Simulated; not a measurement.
# SbLa, a composed functional: a self-consistent calculation at fixed positions

Program: an electronic-structure code (development build), plane waves with its own PAW datasets. The cell is a known structure type with other elements put in, at an estimated volume. It was generated, and needn't be a real material.

## Input

Lengths are in Å, energies in eV and positions fractional. Keys for the starting density, mixing and convergence are left out.

```yaml
crystal:
  lattice:
    - [0.0, 3.170457, 3.170457]
    - [3.170457, 0.0, 3.170457]
    - [3.170457, 3.170457, 0.0]
  atoms:
    - { symbol: Sb, position: [0.0, 0.0, 0.0] }
    - { symbol: La, position: [0.5, 0.5, 0.5] }
kpoints:
  mp_grid: { grid: [5, 5, 5], shift: [0.0, 0.0, 0.0] }
magnetization:
  spin_polarized: false
scf:
  occupations: { method: fermi_dirac }
  lower_state_search: "off"
hamiltonian:
  pseudopotentials: { kind: paw }
  xc: { exchange: slater, correlation: pbe }
basis:
  ecutwfc: 420
```

## Result

- Free energy: -12291.6665 eV per cell, -6145.8333 eV per atom (its zero depends on the PAW datasets)
- Energy extrapolated to zero smearing: -12291.6575 eV per cell
- Valence electrons: 26
- k-points at the start of the run: 10
- Spin: not polarised

Electrons near each atom are the smooth valence density's integral over a sphere (radii in Å: Sb 1.40, La 1.40). The spheres may overlap, only waves up to 11 Å⁻¹ are summed, and the values aren't ionic charges.

| Atom | Electrons |
|---|---|
| Sb 1 | 13.27 |
| La 2 | 8.20 |

Long-wave Fourier components of the smooth valence density, as its integral over the cell times exp(-iG·r), in electrons:

| h k l | d, Å | Re | Im |
|---|---|---|---|
| 0 0 1 | 3.661 | 5.02 | 0.00 |
| 0 1 0 | 3.661 | 5.02 | 0.00 |
| 1 0 0 | 3.661 | 5.02 | 0.00 |
| 1 1 1 | 3.661 | 5.02 | 0.00 |
| 0 1 1 | 3.171 | 13.6 | 0.00 |
| 1 0 1 | 3.171 | 13.6 | 0.00 |
| 1 1 0 | 3.171 | 13.6 | 0.00 |
| 1 2 1 | 2.242 | 8.72 | 0.00 |
| 2 1 1 | 2.242 | 8.72 | 0.00 |
| 0 1 -1 | 2.242 | 8.72 | 0.00 |
| 1 0 -1 | 2.242 | 8.72 | 0.00 |
| 1 1 2 | 2.242 | 8.72 | 0.00 |
| 1 -1 0 | 2.242 | 8.72 | 0.00 |
| 0 1 2 | 1.912 | 4.26 | 0.00 |

This state isn't known to be the ground state.
